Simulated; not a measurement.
# Cr2O2Br2, LC-ωPBE: a self-consistent calculation at fixed positions

Program: an electronic-structure code (development build), plane waves with its own PAW datasets. The cell matches entry 1534386 of the Crystallography Open Database, at 0.992 times its volume per atom.

## Input

Lengths are in Å, energies in eV and positions fractional. Keys for the starting density, mixing and convergence are left out.

```yaml
crystal:
  lattice:
    - [3.85213, 0.0, 0.0]
    - [0.0, 3.222905, 0.0]
    - [0.0, 0.0, 8.336476]
  atoms:
    - { symbol: Cr, position: [0.25, 0.25, 0.102], spin: 3.0 }
    - { symbol: Cr, position: [0.75, 0.75, 0.898], spin: 3.0 }
    - { symbol: O, position: [0.25, 0.75, 0.965], spin: 0.0 }
    - { symbol: O, position: [0.75, 0.25, 0.035], spin: 0.0 }
    - { symbol: Br, position: [0.25, 0.75, 0.32], spin: 0.0 }
    - { symbol: Br, position: [0.75, 0.25, 0.68], spin: 0.0 }
kpoints:
  mp_grid: { grid: [3, 3, 1], shift: [0, 0, 0] }
magnetization:
  spin_polarized: true
scf:
  occupations: { method: fermi_dirac, width: 0.0108 }
hamiltonian:
  pseudopotentials: { kind: paw }
  xc: lc_wpbe
basis:
  ecutwfc: 420
```

## Result

The hybrid ran on the mesh above. Its free energy and density were then corrected to a 5×6×2 mesh, by adding the change that a PBE run showed between the two meshes.

- Free energy: -13465.2450 eV per cell, -2244.2075 eV per atom (its zero depends on the PAW datasets)
- Valence electrons: 54
- k-points at the start of the run: 4
- Spin: collinear
- Total spin moment of the cell: about 6.0 μB

Electrons near each atom are the smooth valence density's integral over a sphere (radii in Å: Cr 1.40, O 0.95, Br 1.40). The spheres may overlap, only waves up to 11 Å⁻¹ are summed, and the values aren't ionic charges. The spin moments are the program's own, from other spheres that don't overlap.

| Atom | Electrons | Spin moment, μB |
|---|---|---|
| Cr 1 | 13.80 | 2.46 |
| Cr 2 | 13.80 | 2.46 |
| O 3 | 5.82 | 0.02 |
| O 4 | 5.82 | 0.02 |
| Br 5 | 6.23 | -0.02 |
| Br 6 | 6.23 | -0.02 |

Long-wave Fourier components of the smooth valence density, as its integral over the cell times exp(-iG·r), in electrons:

| h k l | d, Å | Re | Im |
|---|---|---|---|
| 0 0 1 | 8.336 | 26.9 | 0.00 |
| 0 0 2 | 4.168 | 9.86 | 0.00 |
| 1 0 1 | 3.497 | -16.5 | 0.00 |
| 1 0 -1 | 3.497 | 16.5 | 0.00 |
| 0 1 1 | 3.006 | -7.72 | 0.00 |
| 0 1 -1 | 3.006 | 7.72 | 0.00 |
| 1 0 2 | 2.829 | -9.55 | 0.00 |
| 1 0 -2 | 2.829 | 9.55 | 0.00 |
| 0 0 3 | 2.779 | 5.48 | 0.00 |
| 0 1 2 | 2.550 | -22.2 | 0.00 |
| 0 1 -2 | 2.550 | 22.2 | 0.00 |
| 1 1 0 | 2.472 | -4.66 | 0.00 |
| 1 -1 0 | 2.472 | 4.66 | 0.00 |
| 1 1 1 | 2.370 | -6.49 | 0.00 |

This state isn't known to be the ground state. A hybrid can settle in a wrong state on a partly filled d or f shell, so these values are doubtful.
